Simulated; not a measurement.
# O2GaLi, Hartree-Fock: a self-consistent calculation at fixed positions

Program: an electronic-structure code (development build), plane waves with its own PAW datasets. The cell matches entry 1541860 of the Crystallography Open Database, at 1.048 times its volume per atom.

## Input

Lengths are in Å, energies in eV and positions fractional. Keys for the starting density, mixing and convergence are left out.

```yaml
crystal:
  lattice:
    - [2.957017, 0.0, 0.0]
    - [-1.478508, 2.560852, 0.0]
    - [-1.478508, 0.853617, 4.897721]
  atoms:
    - { symbol: O, position: [0.2417, 0.7583, 0.7251] }
    - { symbol: O, position: [0.7583, 0.2417, 0.2749] }
    - { symbol: Ga, position: [0.5, 0.5, 0.5] }
    - { symbol: Li, position: [0.0, 0.0, 0.0] }
kpoints:
  mp_grid: { grid: [4, 4, 2], shift: [0, 0, 0] }
magnetization:
  spin_polarized: false
scf:
  occupations: { method: fermi_dirac, width: 0.0338 }
hamiltonian:
  pseudopotentials: { kind: paw }
  xc: hf
basis:
  ecutwfc: 420
```

## Result

The hybrid ran on the mesh above. Its free energy and density were then corrected to a 7×7×4 mesh, by adding the change that a PBE run showed between the two meshes.

- Free energy: -5070.2373 eV per cell, -1267.5593 eV per atom (its zero depends on the PAW datasets)
- Valence electrons: 28
- k-points at the start of the run: 14
- Spin: not polarised

Electrons near each atom are the smooth valence density's integral over a sphere (radii in Å: O 0.95, Ga 1.40, Li 1.40). The spheres may overlap, only waves up to 11 Å⁻¹ are summed, and the values aren't ionic charges.

| Atom | Electrons |
|---|---|
| O 1 | 5.86 |
| O 2 | 5.86 |
| Ga 3 | 12.54 |
| Li 4 | 3.06 |

Long-wave Fourier components of the smooth valence density, as its integral over the cell times exp(-iG·r), in electrons:

| h k l | d, Å | Re | Im |
|---|---|---|---|
| 0 0 1 | 4.898 | -10.2 | 0.00 |
| 0 1 0 | 2.523 | -6.05 | 0.00 |
| 1 0 0 | 2.523 | -6.05 | 0.00 |
| 1 -1 -1 | 2.523 | -6.05 | 0.00 |
| 0 0 2 | 2.449 | 2.28 | 0.00 |
| 0 1 1 | 2.418 | 1.91 | 0.00 |
| 1 0 -1 | 2.418 | 1.91 | 0.00 |
| 1 -1 0 | 2.418 | 1.91 | 0.00 |
| 0 1 -1 | 2.101 | 15.3 | 0.00 |
| 1 -1 -2 | 2.101 | 15.3 | 0.00 |
| 1 0 1 | 2.101 | 15.3 | 0.00 |
| 0 1 2 | 1.931 | -3.90 | 0.00 |
| 1 0 -2 | 1.931 | -3.90 | 0.00 |
| 1 -1 1 | 1.931 | -3.90 | 0.00 |

This state isn't known to be the ground state.
